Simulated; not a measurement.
# O3PbTi, a composed functional: a self-consistent calculation at fixed positions

Program: an electronic-structure code (development build), plane waves with its own PAW datasets. The cell is strained, with displaced atoms. It was generated, and needn't be a real material.

## Input

Lengths are in Å, energies in eV and positions fractional. Keys for the starting density, mixing and convergence are left out.

```yaml
crystal:
  lattice:
    - [3.88812668, -0.0003278, 0.00194736]
    - [-0.0003278, 3.90282477, 0.00279374]
    - [0.00206254, 0.00295898, 4.11929045]
  atoms:
    - { symbol: O, position: [0.5076033, 0.99373042, 0.61171824] }
    - { symbol: O, position: [0.99434569, 0.4923187, 0.61323968] }
    - { symbol: O, position: [0.51098341, 0.50897378, 0.13710387] }
    - { symbol: Pb, position: [0.98955937, 0.9704031, 0.99161998] }
    - { symbol: Ti, position: [0.50535467, 0.51391295, 0.54049047] }
kpoints:
  mp_grid: { grid: [5, 5, 5], shift: [0.0, 0.0, 0.5] }
magnetization:
  spin_polarized: false
scf:
  occupations: { method: fermi_dirac }
  lower_state_search: "off"
hamiltonian:
  pseudopotentials: { kind: paw }
  xc: { exchange: r2scan, correlation: pbe }
basis:
  ecutwfc: 500
```

## Result

- Free energy: -16133.9287 eV per cell, -3226.7857 eV per atom (its zero depends on the PAW datasets)
- Energy extrapolated to zero smearing: -16133.9287 eV per cell
- Valence electrons: 44
- k-points at the start of the run: 63
- Spin: not polarised

Electrons near each atom are the smooth valence density's integral over a sphere (radii in Å: O 0.95, Pb 1.40, Ti 1.40). The spheres may overlap, only waves up to 11 Å⁻¹ are summed, and the values aren't ionic charges.

| Atom | Electrons |
|---|---|
| O 1 | 5.78 |
| O 2 | 5.78 |
| O 3 | 5.83 |
| Pb 4 | 11.83 |
| Ti 5 | 12.45 |

Long-wave Fourier components of the smooth valence density, as the integral over the cell of the density times exp(-iG·r), in electrons:

| h k l | d, Å | Re | Im |
|---|---|---|---|
| 0 0 1 | 4.119 | -3.46 | 5.45 |
| 0 1 0 | 3.903 | -4.45 | 2.70 |
| 1 0 0 | 3.888 | -4.33 | 1.67 |
| 0 1 1 | 2.835 | 10.7 | 2.79 |
| 0 1 -1 | 2.831 | 10.7 | -1.02 |
| 1 0 1 | 2.829 | 10.7 | 2.10 |
| 1 0 -1 | 2.826 | 10.9 | -1.83 |
| 1 -1 0 | 2.755 | 9.15 | -0.07 |
| 1 1 0 | 2.754 | 8.91 | -0.02 |
| 1 1 1 | 2.291 | 7.60 | -3.92 |
| 1 -1 -1 | 2.290 | 8.08 | 4.58 |
| 1 -1 1 | 2.290 | 7.44 | -7.07 |
| 1 1 -1 | 2.288 | 7.69 | 7.72 |
| 0 0 2 | 2.060 | 9.29 | -11.4 |

This state isn't known to be the ground state.
